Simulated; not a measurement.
# La2SiMgO6, PBE: a self-consistent calculation at fixed positions

Program: an electronic-structure code (development build), plane waves with its own PAW datasets. The cell is a known structure type with other elements put in, then strained and with its atoms displaced. It was generated, and needn't be a real material.

## Input

Lengths are in Å, energies in eV and positions fractional. Keys for the starting density, mixing and convergence are left out.

```yaml
crystal:
  lattice:
    - [2.700909, 1.515252, 4.329091]
    - [-2.699228, 1.551025, 4.315236]
    - [0.031821, -3.175944, 4.361441]
  atoms:
    - { symbol: La, position: [0.7556, 0.759468, 0.745101] }
    - { symbol: Si, position: [0.516078, 0.486801, 0.503115] }
    - { symbol: Mg, position: [0.997742, 0.99471, 0.003038] }
    - { symbol: O, position: [0.692577, 0.252856, 0.790183] }
    - { symbol: O, position: [0.781672, 0.682214, 0.253818] }
    - { symbol: O, position: [0.248879, 0.796178, 0.701193] }
    - { symbol: O, position: [0.209372, 0.324693, 0.735931] }
    - { symbol: O, position: [0.744307, 0.212201, 0.312552] }
    - { symbol: O, position: [0.325656, 0.740275, 0.202738] }
    - { symbol: La, position: [0.25727, 0.241736, 0.24695] }
kpoints:
  mp_grid: { grid: [4, 4, 4], shift: [0.0, 0.0, 0.5] }
magnetization:
  spin_polarized: false
scf:
  occupations: { method: fermi_dirac }
  lower_state_search: "off"
hamiltonian:
  pseudopotentials: { kind: paw }
  xc: pbe
basis:
  ecutwfc: 420
```

## Result

- Free energy: -18480.2787 eV per cell, -1848.0279 eV per atom (its zero depends on the PAW datasets)
- Energy extrapolated to zero smearing: -18480.2787 eV per cell
- Valence electrons: 72
- k-points at the start of the run: 32
- Spin: not polarised

Electrons near each atom are the smooth valence density's integral over a sphere (radii in Å: La 1.40, Si 1.40, Mg 1.40, O 0.95). The spheres may overlap, only waves up to 11 Å⁻¹ are summed, and the values aren't ionic charges.

| Atom | Electrons |
|---|---|
| La 1 | 8.28 |
| Si 2 | 5.81 |
| Mg 3 | 10.20 |
| O 4 | 5.82 |
| O 5 | 5.83 |
| O 6 | 5.77 |
| O 7 | 5.80 |
| O 8 | 5.83 |
| O 9 | 5.77 |
| La 10 | 8.24 |

Long-wave Fourier components of the smooth valence density, as its integral over the cell times exp(-iG·r), in electrons:

| h k l | d, Å | Re | Im |
|---|---|---|---|
| 0 0 1 | 4.451 | 4.78 | 0.10 |
| 0 1 0 | 4.411 | 4.70 | 0.17 |
| 1 0 0 | 4.380 | 4.09 | 0.59 |
| 1 1 1 | 4.335 | 2.03 | 0.28 |
| 1 0 1 | 3.838 | 7.43 | 0.68 |
| 0 1 1 | 3.794 | 7.14 | 1.23 |
| 1 1 0 | 3.784 | 7.51 | 0.38 |
| 0 1 -1 | 2.729 | 5.46 | 0.76 |
| 1 -1 0 | 2.700 | 4.89 | 0.01 |
| 1 0 -1 | 2.698 | 4.30 | -1.28 |
| 1 1 2 | 2.696 | 6.45 | 1.30 |
| 2 1 1 | 2.661 | 6.60 | -0.46 |
| 1 2 1 | 2.660 | 7.09 | 0.88 |
| 1 0 2 | 2.328 | -2.07 | -0.04 |

This state isn't known to be the ground state.
